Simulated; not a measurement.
# Fe2O2, r2SCAN: a self-consistent calculation at fixed positions

Program: an electronic-structure code (development build), plane waves with its own PAW datasets. The cell is a known structure type with other elements put in, at an estimated volume. It was generated, and needn't be a real material.

## Input

Lengths are in Å, energies in eV and positions fractional. Keys for the starting density, mixing and convergence are left out.

```yaml
crystal:
  lattice:
    - [4.44145573, 2.22072786, 2.22072786]
    - [2.22072786, 4.44145573, 2.22072786]
    - [2.22072786, 2.22072786, 4.44145573]
  atoms:
    - { symbol: Fe, position: [0.0, 0.0, 0.0], spin: 4.0 }
    - { symbol: Fe, position: [0.5, 0.5, 0.5], spin: 4.0 }
    - { symbol: O, position: [0.25, 0.25, 0.25] }
    - { symbol: O, position: [0.75, 0.75, 0.75] }
kpoints:
  mp_grid: { grid: [7, 7, 7], shift: [0.5, 0.5, 0.5] }
magnetization:
  spin_polarized: true
scf:
  occupations: { method: fermi_dirac }
hamiltonian:
  pseudopotentials: { kind: paw }
  xc: r2scan
basis:
  ecutwfc: 500
```

## Result

- Free energy: -10108.3738 eV per cell, -2527.0934 eV per atom (its zero depends on the PAW datasets)
- Energy extrapolated to zero smearing: -10108.3403 eV per cell
- Valence electrons: 44
- k-points at the start of the run: 172 (the crystal's symmetry wasn't imposed)
- Spin: collinear
- Total spin moment of the cell: about 8.0 μB

Electrons near each atom are the smooth valence density's integral over a sphere (radii in Å: Fe 1.40, O 0.95). The spheres may overlap, only waves up to 11 Å⁻¹ are summed, and the values aren't ionic charges. The spin moments are the program's own, from other spheres that don't overlap.

| Atom | Electrons | Spin moment, μB |
|---|---|---|
| Fe 1 | 15.21 | 3.56 |
| Fe 2 | 15.21 | 3.56 |
| O 3 | 5.68 | 0.27 |
| O 4 | 5.68 | 0.27 |

Long-wave Fourier components of the smooth valence density, as its integral over the cell times exp(-iG·r), in electrons:

| h k l | d, Å | Re | Im |
|---|---|---|---|
| 0 1 1 | 2.564 | 12.6 | 0.00 |
| 1 1 0 | 2.564 | 12.6 | 0.00 |
| 1 0 1 | 2.564 | 12.5 | 0.00 |
| 2 2 2 | 2.564 | 12.6 | 0.00 |
| 1 1 2 | 2.221 | 25.4 | 0.00 |
| 2 1 1 | 2.221 | 25.4 | 0.00 |
| 1 2 1 | 2.221 | 25.4 | 0.00 |
| 0 1 -1 | 1.570 | 16.7 | 0.00 |
| 1 0 -1 | 1.570 | 17.0 | 0.00 |
| 1 -1 0 | 1.570 | 16.7 | 0.00 |
| 2 3 3 | 1.570 | 17.0 | 0.00 |
| 3 2 3 | 1.570 | 16.7 | 0.00 |
| 3 3 2 | 1.570 | 17.0 | 0.00 |
| 0 0 2 | 1.339 | 7.39 | 0.00 |

This state isn't known to be the ground state.
